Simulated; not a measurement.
# BaLu3Zn4, PBE: a self-consistent calculation at fixed positions

Program: an electronic-structure code (development build), plane waves with its own PAW datasets. The cell is a known structure type with other elements put in, at an estimated volume. It was generated, and needn't be a real material.

## Input

Lengths are in Å, energies in eV and positions fractional. Keys for the starting density, mixing and convergence are left out.

```yaml
crystal:
  lattice:
    - [4.126383, 0.0, 0.0]
    - [0.0, 4.126383, 0.0]
    - [0.0, 0.0, 10.436508]
  atoms:
    - { symbol: Ba, position: [0.0, 0.0, 0.5] }
    - { symbol: Lu, position: [0.5, 0.5, 0.27771] }
    - { symbol: Lu, position: [0.5, 0.5, 0.72229] }
    - { symbol: Lu, position: [0.0, 0.0, 0.0] }
    - { symbol: Zn, position: [0.0, 0.5, 0.15339] }
    - { symbol: Zn, position: [0.5, 0.0, 0.15339] }
    - { symbol: Zn, position: [0.0, 0.5, 0.84661] }
    - { symbol: Zn, position: [0.5, 0.0, 0.84661] }
kpoints:
  mp_grid: { grid: [4, 4, 2], shift: [0.5, 0.5, 0.0] }
magnetization:
  spin_polarized: false
scf:
  occupations: { method: fermi_dirac }
  lower_state_search: "off"
hamiltonian:
  pseudopotentials: { kind: paw }
  xc: pbe
basis:
  ecutwfc: 420
```

## Result

- Free energy: -63417.2533 eV per cell, -7927.1567 eV per atom (its zero depends on the PAW datasets)
- Energy extrapolated to zero smearing: -63417.1471 eV per cell
- Valence electrons: 133
- k-points at the start of the run: 6
- Spin: not polarised

Electrons near each atom are the smooth valence density's integral over a sphere (radii in Å: Ba 1.40, Lu 1.40, Zn 1.40). The spheres may overlap, only waves up to 11 Å⁻¹ are summed, and the values aren't ionic charges.

| Atom | Electrons |
|---|---|
| Ba 1 | 7.39 |
| Lu 2 | 23.24 |
| Lu 3 | 23.24 |
| Lu 4 | 23.39 |
| Zn 5 | 11.73 |
| Zn 6 | 11.73 |
| Zn 7 | 11.73 |
| Zn 8 | 11.73 |

Long-wave Fourier components of the smooth valence density, as its integral over the cell times exp(-iG·r), in electrons:

| h k l | d, Å | Re | Im |
|---|---|---|---|
| 0 0 1 | 10.437 | 33.2 | 0.00 |
| 0 0 2 | 5.218 | -27.1 | 0.00 |
| 0 1 0 | 4.126 | -14.6 | 0.00 |
| 1 0 0 | 4.126 | -14.6 | 0.00 |
| 0 1 1 | 3.837 | 21.2 | 0.00 |
| 0 1 -1 | 3.837 | 21.2 | 0.00 |
| 1 0 1 | 3.837 | 21.2 | 0.00 |
| 1 0 -1 | 3.837 | 21.2 | 0.00 |
| 0 0 3 | 3.479 | -2.54 | 0.00 |
| 0 1 2 | 3.237 | 55.4 | 0.00 |
| 0 1 -2 | 3.237 | 55.4 | 0.00 |
| 1 0 2 | 3.237 | 55.4 | 0.00 |
| 1 0 -2 | 3.237 | 55.4 | 0.00 |
| 1 1 0 | 2.918 | 20.8 | 0.00 |

This state isn't known to be the ground state.
